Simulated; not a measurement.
# As6Zn8Na2, r2SCAN: a self-consistent calculation at fixed positions

Program: an electronic-structure code (development build), plane waves with its own PAW datasets. The cell is a known structure type with other elements put in, at an estimated volume. It was generated, and needn't be a real material.

## Input

Lengths are in Å, energies in eV and positions fractional. Keys for the starting density, mixing and convergence are left out.

```yaml
crystal:
  lattice:
    - [4.301683, 0.0, 0.0]
    - [2.150837, 3.72537, 0.0]
    - [0.0, 0.0, 22.707609]
  atoms:
    - { symbol: As, position: [0.66666, 0.66667, 0.75] }
    - { symbol: As, position: [0.33333, 0.33333, 0.25] }
    - { symbol: As, position: [0.66666, 0.66667, 0.0858] }
    - { symbol: As, position: [0.33333, 0.33333, 0.5858] }
    - { symbol: As, position: [0.66666, 0.66667, 0.4142] }
    - { symbol: As, position: [0.33333, 0.33334, 0.9142] }
    - { symbol: Zn, position: [0.66666, 0.66667, 0.61404] }
    - { symbol: Zn, position: [0.33333, 0.33333, 0.11404] }
    - { symbol: Zn, position: [0.66666, 0.66667, 0.88596] }
    - { symbol: Zn, position: [0.33333, 0.33334, 0.38596] }
    - { symbol: Zn, position: [0.66666, 0.66667, 0.19542] }
    - { symbol: Zn, position: [0.33333, 0.33333, 0.69542] }
    - { symbol: Zn, position: [0.66666, 0.66667, 0.30458] }
    - { symbol: Zn, position: [0.33333, 0.33334, 0.80458] }
    - { symbol: Na, position: [0.0, 0.0, 0.0] }
    - { symbol: Na, position: [0.0, 0.0, 0.5] }
kpoints:
  mp_grid: { grid: [5, 5, 1], shift: [0.0, 0.0, 0.0] }
magnetization:
  spin_polarized: false
scf:
  occupations: { method: fermi_dirac }
  lower_state_search: "off"
hamiltonian:
  pseudopotentials: { kind: paw }
  xc: r2scan
basis:
  ecutwfc: 500
```

## Result

- Free energy: -58774.7107 eV per cell, -3673.4194 eV per atom (its zero depends on the PAW datasets)
- Energy extrapolated to zero smearing: -58774.6929 eV per cell
- Valence electrons: 204
- k-points at the start of the run: 5
- Spin: not polarised

Electrons near each atom are the smooth valence density's integral over a sphere (radii in Å: As 1.40, Zn 1.40, Na 1.40). The spheres may overlap, only waves up to 11 Å⁻¹ are summed, and the values aren't ionic charges.

| Atom | Electrons |
|---|---|
| As 1 | 13.95 |
| As 2 | 13.95 |
| As 3 | 14.16 |
| As 4 | 14.16 |
| As 5 | 14.16 |
| As 6 | 14.16 |
| Zn 7 | 11.13 |
| Zn 8 | 11.13 |
| Zn 9 | 11.13 |
| Zn 10 | 11.13 |
| Zn 11 | 11.18 |
| Zn 12 | 11.18 |
| Zn 13 | 11.18 |
| Zn 14 | 11.18 |
| Na 15 | 8.18 |
| Na 16 | 8.18 |

Long-wave Fourier components of the smooth valence density, as its integral over the cell times exp(-iG·r), in electrons:

| h k l | d, Å | Re | Im |
|---|---|---|---|
| 0 0 2 | 11.354 | -13.8 | 0.00 |
| 0 0 4 | 5.677 | -19.4 | 0.00 |
| 0 0 6 | 3.785 | -52.4 | 0.00 |
| 0 1 0 | 3.725 | -57.3 | 0.00 |
| 1 0 0 | 3.725 | -57.3 | 0.00 |
| 1 1 0 | 3.725 | -57.3 | 0.00 |
| 0 1 1 | 3.676 | 9.78 | 0.00 |
| 0 1 -1 | 3.676 | -9.78 | 0.00 |
| 1 0 1 | 3.676 | 9.78 | 0.00 |
| 1 0 -1 | 3.676 | -9.78 | 0.00 |
| 1 1 1 | 3.676 | -9.78 | 0.00 |
| 1 1 -1 | 3.676 | 9.78 | 0.00 |
| 0 1 2 | 3.540 | 26.3 | 0.00 |
| 0 1 -2 | 3.540 | 26.3 | 0.00 |

This state isn't known to be the ground state.
